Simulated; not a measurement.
# Bi2IBe4Lu, revPBE with spin-orbit coupling: a self-consistent calculation at fixed positions

Program: an electronic-structure code (development build), plane waves with its own PAW datasets. The cell is a known structure type with other elements put in, at an estimated volume. It was generated, and needn't be a real material.

## Input

Lengths are in Å, energies in eV and positions fractional. Keys for the starting density, mixing and convergence are left out.

```yaml
crystal:
  lattice:
    - [3.933802, 0.0, 0.0]
    - [0.0, 3.933802, 0.0]
    - [0.0, 0.0, 9.698116]
  atoms:
    - { symbol: Bi, position: [0.5, 0.5, 0.7428] }
    - { symbol: Bi, position: [0.5, 0.5, 0.2572] }
    - { symbol: I, position: [0.0, 0.0, 0.5] }
    - { symbol: Be, position: [0.5, 0.0, 0.86] }
    - { symbol: Be, position: [0.0, 0.5, 0.86] }
    - { symbol: Be, position: [0.5, 0.0, 0.14] }
    - { symbol: Be, position: [0.0, 0.5, 0.14] }
    - { symbol: Lu, position: [0.0, 0.0, 0.0] }
kpoints:
  mp_grid: { grid: [5, 5, 2], shift: [0.5, 0.5, 0.0] }
magnetization:
  noncollinear: true
  spin_orbit: true
scf:
  occupations: { method: fermi_dirac }
hamiltonian:
  pseudopotentials: { kind: paw_fr }
  xc: revpbe
basis:
  ecutwfc: 420
```

## Result

- Free energy: -47545.1444 eV per cell, -5943.1430 eV per atom (its zero depends on the PAW datasets)
- Energy extrapolated to zero smearing: -47545.1066 eV per cell
- Valence electrons: 80
- k-points at the start of the run: 12
- Spin: spinor wavefunctions, with every site's spin moment under 0.01 μB

Electrons near each atom are the smooth valence density's integral over a sphere (radii in Å: Bi 1.40, I 1.40, Be 1.31, Lu 1.40). The spheres may overlap, only waves up to 11 Å⁻¹ are summed, and the values aren't ionic charges.

| Atom | Electrons |
|---|---|
| Bi 1 | 13.19 |
| Bi 2 | 13.19 |
| I 3 | 15.09 |
| Be 4 | 2.35 |
| Be 5 | 2.35 |
| Be 6 | 2.35 |
| Be 7 | 2.35 |
| Lu 8 | 23.48 |

Long-wave Fourier components of the smooth valence density, as its integral over the cell times exp(-iG·r), in electrons:

| h k l | d, Å | Re | Im |
|---|---|---|---|
| 0 0 1 | 9.698 | 11.1 | 0.00 |
| 0 0 2 | 4.849 | 11.4 | 0.00 |
| 0 1 0 | 3.934 | 12.0 | 0.00 |
| 1 0 0 | 3.934 | 12.0 | 0.00 |
| 0 1 1 | 3.645 | 8.09 | 0.00 |
| 0 1 -1 | 3.645 | 8.09 | 0.00 |
| 1 0 1 | 3.645 | 8.09 | 0.00 |
| 1 0 -1 | 3.645 | 8.09 | 0.00 |
| 0 0 3 | 3.233 | 7.04 | 0.00 |
| 0 1 2 | 3.055 | 43.7 | 0.00 |
| 0 1 -2 | 3.055 | 43.7 | 0.00 |
| 1 0 2 | 3.055 | 43.7 | 0.00 |
| 1 0 -2 | 3.055 | 43.7 | 0.00 |
| 1 1 0 | 2.782 | 38.5 | 0.00 |

This state isn't known to be the ground state.
